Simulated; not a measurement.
# Co3Se4, a composed functional +U: a self-consistent calculation at fixed positions

Program: an electronic-structure code (development build), plane waves with its own PAW datasets. The cell is a known structure type with other elements put in, then strained and with its atoms displaced. It was generated, and needn't be a real material. It carries a charge of +1 e.

## Input

Lengths are in Å, energies in eV and positions fractional. Keys for the starting density, mixing and convergence are left out.

```yaml
crystal:
  lattice:
    - [-0.000885, 3.576179, 0.005376]
    - [3.923179, -1.780617, 5.28939]
    - [3.065483, -0.009239, -5.319774]
  atoms:
    - { symbol: Co, position: [0.037811, 0.978893, 0.986586] }
    - { symbol: Se, position: [0.364161, 0.733038, 0.039219] }
    - { symbol: Se, position: [0.616877, 0.242757, 0.978363] }
    - { symbol: Se, position: [0.057003, 0.221813, 0.483525] }
    - { symbol: Se, position: [0.886592, 0.806742, 0.622015] }
    - { symbol: Co, position: [0.327723, 0.500985, 0.267332] }
    - { symbol: Co, position: [0.765194, 0.498327, 0.690035] }
kpoints:
  mp_grid: { grid: [5, 3, 3], shift: [0.5, 0.5, 0.5] }
magnetization:
  spin_polarized: false
scf:
  occupations: { method: fermi_dirac, width: 0.0535 }
  lower_state_search: "off"
hamiltonian:
  pseudopotentials: { kind: paw }
  xc: { exchange: rpbe, correlation: vwn5 }
  hubbard:
    projectors: all-electron-ortho-atomic
    sites: [{ species: Co, l: d, u: 5.92, j: 0.48 }]
total_charge: 1
basis:
  ecutwfc: 420
```

## Result

- Free energy: -37535.7266 eV per cell, -5362.2467 eV per atom (its zero depends on the PAW datasets)
- Energy extrapolated to zero smearing: -37535.7094 eV per cell
- Valence electrons: 114
- k-points at the start of the run: 23
- Spin: not polarised

Electrons near each atom are the smooth valence density's integral over a sphere (radii in Å: Co 1.39, Se 1.40). The spheres may overlap, only waves up to 11 Å⁻¹ are summed, and the values aren't ionic charges.

| Atom | Electrons |
|---|---|
| Co 1 | 16.87 |
| Se 2 | 14.94 |
| Se 3 | 14.94 |
| Se 4 | 14.85 |
| Se 5 | 15.23 |
| Co 6 | 16.20 |
| Co 7 | 16.50 |

Eigenvalues of the Hubbard occupation matrices (for one spin):

- Co 1 3d: 0.44 0.57 0.96 0.97 0.98
- Co 6 3d: 0.37 0.57 0.98 0.98 0.99
- Co 7 3d: 0.46 0.51 0.96 0.97 0.99

Long-wave Fourier components of the smooth valence density, as the integral over the cell of the density times exp(-iG·r), in electrons:

| h k l | d, Å | Re | Im |
|---|---|---|---|
| 0 1 0 | 6.041 | -9.04 | 1.23 |
| 0 0 1 | 5.631 | 11.4 | 7.12 |
| 0 1 -1 | 5.308 | 20.7 | 0.17 |
| 0 1 1 | 3.484 | 9.58 | 10.1 |
| 1 0 0 | 3.430 | 11.4 | 0.90 |
| 1 -1 0 | 3.428 | 17.3 | -1.64 |
| 0 2 -1 | 3.257 | 7.83 | 1.96 |
| 1 0 -1 | 3.092 | 12.2 | -22.2 |
| 1 -1 1 | 3.084 | 15.3 | -5.91 |
| 0 1 -2 | 3.062 | 15.3 | -14.9 |
| 0 2 0 | 3.021 | -2.55 | 3.60 |
| 0 0 2 | 2.815 | 21.0 | -14.1 |
| 1 -1 -1 | 2.794 | -44.1 | -6.90 |
| 1 0 1 | 2.790 | -47.0 | 4.70 |

This state isn't known to be the ground state. Spin polarisation was switched off, and a magnetic state may lie much lower.
